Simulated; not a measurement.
# Ag6Y2Ge3, r2SCAN: a self-consistent calculation at fixed positions

Program: an electronic-structure code (development build), plane waves with its own PAW datasets. The cell is a known structure type with other elements put in, then strained and with its atoms displaced. It was generated, and needn't be a real material.

## Input

Lengths are in Å, energies in eV and positions fractional. Keys for the starting density, mixing and convergence are left out.

```yaml
crystal:
  lattice:
    - [7.93056, 0.096691, -0.047718]
    - [-3.881543, 6.929343, -0.050266]
    - [-0.025401, -0.045561, 4.320362]
  atoms:
    - { symbol: Ag, position: [0.212552, 0.017008, 0.969475] }
    - { symbol: Ag, position: [0.78756, 0.816567, 0.994886] }
    - { symbol: Ag, position: [0.993614, 0.20524, 0.952558] }
    - { symbol: "Y", position: [0.369542, 0.676065, 0.981554] }
    - { symbol: "Y", position: [0.681448, 0.360458, 0.940153] }
    - { symbol: Ge, position: [0.408557, 0.024597, 0.502019] }
    - { symbol: Ge, position: [0.648142, 0.666012, 0.467475] }
    - { symbol: Ge, position: [0.990849, 0.380165, 0.490548] }
    - { symbol: Ag, position: [0.69494, 0.966929, 0.441949] }
    - { symbol: Ag, position: [0.355001, 0.286073, 0.475247] }
    - { symbol: Ag, position: [0.016743, 0.709868, 0.516205] }
kpoints:
  mp_grid: { grid: [3, 3, 4], shift: [0.5, 0.0, 0.5] }
magnetization:
  spin_polarized: false
scf:
  occupations: { method: gaussian, width: 0.0123 }
  lower_state_search: "off"
hamiltonian:
  pseudopotentials: { kind: paw }
  xc: r2scan
basis:
  ecutwfc: 500
```

## Result

- Free energy: -66252.1377 eV per cell, -6022.9216 eV per atom (its zero depends on the PAW datasets)
- Energy extrapolated to zero smearing: -66252.1369 eV per cell
- Valence electrons: 178
- k-points at the start of the run: 18
- Spin: not polarised

Electrons near each atom are the smooth valence density's integral over a sphere (radii in Å: Ag 1.40, Y 1.40, Ge 1.40). The spheres may overlap, only waves up to 11 Å⁻¹ are summed, and the values aren't ionic charges.

| Atom | Electrons |
|---|---|
| Ag 1 | 18.13 |
| Ag 2 | 18.38 |
| Ag 3 | 18.16 |
| Y 4 | 8.67 |
| Y 5 | 8.70 |
| Ge 6 | 13.14 |
| Ge 7 | 13.38 |
| Ge 8 | 12.96 |
| Ag 9 | 18.36 |
| Ag 10 | 18.17 |
| Ag 11 | 18.05 |

Long-wave Fourier components of the smooth valence density, as its integral over the cell times exp(-iG·r), in electrons:

| h k l | d, Å | Re | Im |
|---|---|---|---|
| 0 1 0 | 6.975 | 25.0 | 2.29 |
| 1 0 0 | 6.965 | 10.6 | 7.22 |
| 1 -1 0 | 6.823 | 20.7 | -1.30 |
| 0 0 1 | 4.319 | -20.0 | 2.30 |
| 1 1 0 | 4.054 | -34.0 | -7.60 |
| 1 -2 0 | 3.970 | -3.03 | -9.23 |
| 2 -1 0 | 3.964 | -42.4 | 17.0 |
| 0 1 -1 | 3.707 | 9.19 | -2.44 |
| 1 0 -1 | 3.705 | 11.7 | -10.2 |
| 1 -1 1 | 3.650 | 23.1 | 5.87 |
| 1 -1 -1 | 3.649 | 11.0 | 10.9 |
| 0 1 1 | 3.638 | 17.2 | -4.27 |
| 1 0 1 | 3.638 | 22.6 | 6.99 |
| 0 2 0 | 3.487 | -18.6 | 4.17 |

This state isn't known to be the ground state.
